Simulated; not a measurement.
# O6Ti2Ge2, PBE: a self-consistent calculation at fixed positions

Program: an electronic-structure code (development build), plane waves with its own PAW datasets. The cell is a known structure type with other elements put in, at an estimated volume. It was generated, and needn't be a real material.

## Input

Lengths are in Å, energies in eV and positions fractional. Keys for the starting density, mixing and convergence are left out.

```yaml
crystal:
  lattice:
    - [2.54593887, 4.40969409, 0.0]
    - [-2.54593887, 4.40969409, 0.0]
    - [-2.54593887, 1.46989505, 4.29333455]
  atoms:
    - { symbol: O, position: [0.665, 0.085, 0.75] }
    - { symbol: O, position: [0.25, 0.915, 0.75] }
    - { symbol: O, position: [0.835, 0.5, 0.75] }
    - { symbol: O, position: [0.75, 0.085, 0.25] }
    - { symbol: O, position: [0.335, 0.915, 0.25] }
    - { symbol: O, position: [0.165, 0.5, 0.25] }
    - { symbol: Ti, position: [0.0, 0.0, 0.0] }
    - { symbol: Ti, position: [0.5, 0.0, 0.5] }
    - { symbol: Ge, position: [0.25, 0.5, 0.75] }
    - { symbol: Ge, position: [0.75, 0.5, 0.25] }
kpoints:
  mp_grid: { grid: [4, 5, 4], shift: [0.5, 0.5, 0.5] }
magnetization:
  spin_polarized: false
scf:
  occupations: { method: fermi_dirac, width: 0.0244 }
hamiltonian:
  pseudopotentials: { kind: paw }
  xc: pbe
basis:
  ecutwfc: 420
```

## Result

- Free energy: -16997.7176 eV per cell, -1699.7718 eV per atom (its zero depends on the PAW datasets)
- Energy extrapolated to zero smearing: -16997.7176 eV per cell
- Valence electrons: 88
- k-points at the start of the run: 40
- Spin: not polarised

Electrons near each atom are the smooth valence density's integral over a sphere (radii in Å: O 0.95, Ti 1.40, Ge 1.40). The spheres may overlap, only waves up to 11 Å⁻¹ are summed, and the values aren't ionic charges.

| Atom | Electrons |
|---|---|
| O 1 | 5.83 |
| O 2 | 5.83 |
| O 3 | 5.83 |
| O 4 | 5.83 |
| O 5 | 5.83 |
| O 6 | 5.83 |
| Ti 7 | 13.04 |
| Ti 8 | 13.04 |
| Ge 9 | 12.76 |
| Ge 10 | 12.76 |

Long-wave Fourier components of the smooth valence density, as its integral over the cell times exp(-iG·r), in electrons:

| h k l | d, Å | Re | Im |
|---|---|---|---|
| 0 1 0 | 3.639 | 2.58 | 0.00 |
| 1 0 -1 | 3.639 | 2.58 | 0.00 |
| 1 1 1 | 3.639 | 2.58 | 0.00 |
| 1 1 -1 | 2.600 | 24.6 | 0.00 |
| 1 0 1 | 2.600 | 24.6 | 0.00 |
| 0 1 2 | 2.600 | 24.6 | 0.00 |
| 2 1 0 | 2.546 | 20.1 | 0.00 |
| 1 2 1 | 2.546 | 20.1 | 0.00 |
| 1 -1 -1 | 2.546 | 20.1 | 0.00 |
| 1 2 0 | 2.190 | 13.0 | 0.00 |
| 1 -1 0 | 2.190 | -13.0 | 0.00 |
| 1 -1 -2 | 2.190 | 13.0 | 0.00 |
| 2 1 1 | 2.190 | 13.0 | 0.00 |
| 2 1 -1 | 2.190 | -13.0 | 0.00 |

This state isn't known to be the ground state.
